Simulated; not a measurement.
# P4Mg2Si2Ge, ωPBEh: a self-consistent calculation at fixed positions

Program: an electronic-structure code (development build), plane waves with its own PAW datasets. The cell is a crystal's, with a point defect. It was generated, and needn't be a real material.

## Input

Lengths are in Å, energies in eV and positions fractional. Keys for the starting density, mixing and convergence are left out.

```yaml
crystal:
  lattice:
    - [-0.005326, 5.953871, -0.014827]
    - [5.93486, -0.005326, 0.047814]
    - [2.922582, 2.987354, -5.176701]
  atoms:
    - { symbol: P, position: [0.342388, 0.38658, 0.781278] }
    - { symbol: P, position: [0.642403, 0.138218, 0.227722] }
    - { symbol: P, position: [0.885562, 0.913252, 0.751383] }
    - { symbol: P, position: [0.107097, 0.590815, 0.252656] }
    - { symbol: Mg, position: [0.480786, 0.435161, 0.028834] }
    - { symbol: Mg, position: [0.258167, 0.767573, 0.481783] }
    - { symbol: Si, position: [0.989794, 0.040805, 0.007891] }
    - { symbol: Si, position: [0.752445, 0.227591, 0.489192] }
    - { symbol: Ge, position: [0.520123, 0.019048, 0.911978] }
kpoints:
  mp_grid: { grid: [2, 2, 2], shift: [0, 0, 0] }
magnetization:
  spin_polarized: false
scf:
  occupations: { method: methfessel_paxton, width: 0.0531 }
hamiltonian:
  pseudopotentials: { kind: paw }
  xc: wpbeh
basis:
  ecutwfc: 420
```

## Result

The hybrid ran on the mesh above. Its free energy and density were then corrected to a 4×4×4 mesh, by adding the change that a PBE run showed between the two meshes.

- Free energy: -12443.2855 eV per cell, -1382.5873 eV per atom (its zero depends on the PAW datasets)
- Valence electrons: 62
- k-points at the start of the run: 8
- Spin: not polarised

Electrons near each atom are the smooth valence density's integral over a sphere (radii in Å: P 1.39, Mg 1.40, Si 1.40, Ge 1.40). The spheres may overlap, only waves up to 11 Å⁻¹ are summed, and the values aren't ionic charges.

| Atom | Electrons |
|---|---|
| P 1 | 4.70 |
| P 2 | 4.87 |
| P 3 | 4.75 |
| P 4 | 4.46 |
| Mg 5 | 9.40 |
| Mg 6 | 9.04 |
| Si 7 | 3.38 |
| Si 8 | 3.54 |
| Ge 9 | 13.43 |

Long-wave Fourier components of the smooth valence density, as its integral over the cell times exp(-iG·r), in electrons:

| h k l | d, Å | Re | Im |
|---|---|---|---|
| 0 0 1 | 5.193 | 11.4 | 3.50 |
| 0 1 0 | 5.189 | 7.46 | -0.77 |
| 1 0 1 | 5.176 | -17.0 | 1.58 |
| 1 0 0 | 5.154 | -17.1 | -5.52 |
| 0 1 1 | 5.117 | 4.04 | -3.42 |
| 1 -1 0 | 4.207 | -12.0 | 0.03 |
| 1 1 1 | 4.199 | -11.2 | 0.78 |
| 1 -1 1 | 3.293 | 7.10 | 1.52 |
| 1 1 0 | 3.278 | 6.27 | 13.5 |
| 1 1 2 | 3.253 | 9.88 | -14.2 |
| 1 -1 -1 | 3.245 | 9.25 | -3.85 |
| 0 1 -1 | 3.011 | 1.00 | -17.2 |
| 1 0 2 | 2.999 | -9.76 | -12.3 |
| 1 0 -1 | 2.986 | -13.2 | 9.83 |

This state isn't known to be the ground state.
